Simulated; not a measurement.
# TlCl, r2SCAN: a self-consistent calculation at fixed positions

Program: an electronic-structure code (development build), plane waves with its own PAW datasets. The cell matches entry 1011364 of the Crystallography Open Database, at 0.977 times its volume per atom.

## Input

Lengths are in Å, energies in eV and positions fractional. Keys for the starting density, mixing and convergence are left out.

```yaml
crystal:
  lattice:
    - [3.80089669, 0.0, 0.0]
    - [0.0, 3.80089669, 0.0]
    - [0.0, 0.0, 3.80089669]
  atoms:
    - { symbol: Tl, position: [0.0, 0.0, 0.0] }
    - { symbol: Cl, position: [0.5, 0.5, 0.5] }
kpoints:
  mp_grid: { grid: [5, 5, 5], shift: [0.5, 0.5, 0.5] }
magnetization:
  spin_polarized: false
scf:
  occupations: { method: fermi_dirac }
  lower_state_search: "off"
hamiltonian:
  pseudopotentials: { kind: paw }
  xc: r2scan
basis:
  ecutwfc: 500
```

## Result

- Free energy: -12544.4510 eV per cell, -6272.2255 eV per atom (its zero depends on the PAW datasets)
- Energy extrapolated to zero smearing: -12544.4510 eV per cell
- Valence electrons: 20
- k-points at the start of the run: 10
- Spin: not polarised

Electrons near each atom are the smooth valence density's integral over a sphere (radii in Å: Tl 1.40, Cl 1.28). The spheres may overlap, only waves up to 11 Å⁻¹ are summed, and the values aren't ionic charges.

| Atom | Electrons |
|---|---|
| Tl 1 | 11.13 |
| Cl 2 | 6.19 |

Long-wave Fourier components of the smooth valence density, as its integral over the cell times exp(-iG·r), in electrons:

| h k l | d, Å | Re | Im |
|---|---|---|---|
| 0 0 1 | 3.801 | 3.85 | 0.00 |
| 0 1 0 | 3.801 | 3.85 | 0.00 |
| 1 0 0 | 3.801 | 3.85 | 0.00 |
| 0 1 1 | 2.688 | 9.08 | 0.00 |
| 0 1 -1 | 2.688 | 9.08 | 0.00 |
| 1 0 1 | 2.688 | 9.08 | 0.00 |
| 1 0 -1 | 2.688 | 9.08 | 0.00 |
| 1 1 0 | 2.688 | 9.08 | 0.00 |
| 1 -1 0 | 2.688 | 9.08 | 0.00 |
| 1 1 1 | 2.194 | 2.79 | 0.00 |
| 1 1 -1 | 2.194 | 2.79 | 0.00 |
| 1 -1 1 | 2.194 | 2.79 | 0.00 |
| 1 -1 -1 | 2.194 | 2.79 | 0.00 |
| 0 0 2 | 1.900 | 4.59 | 0.00 |

This state isn't known to be the ground state.
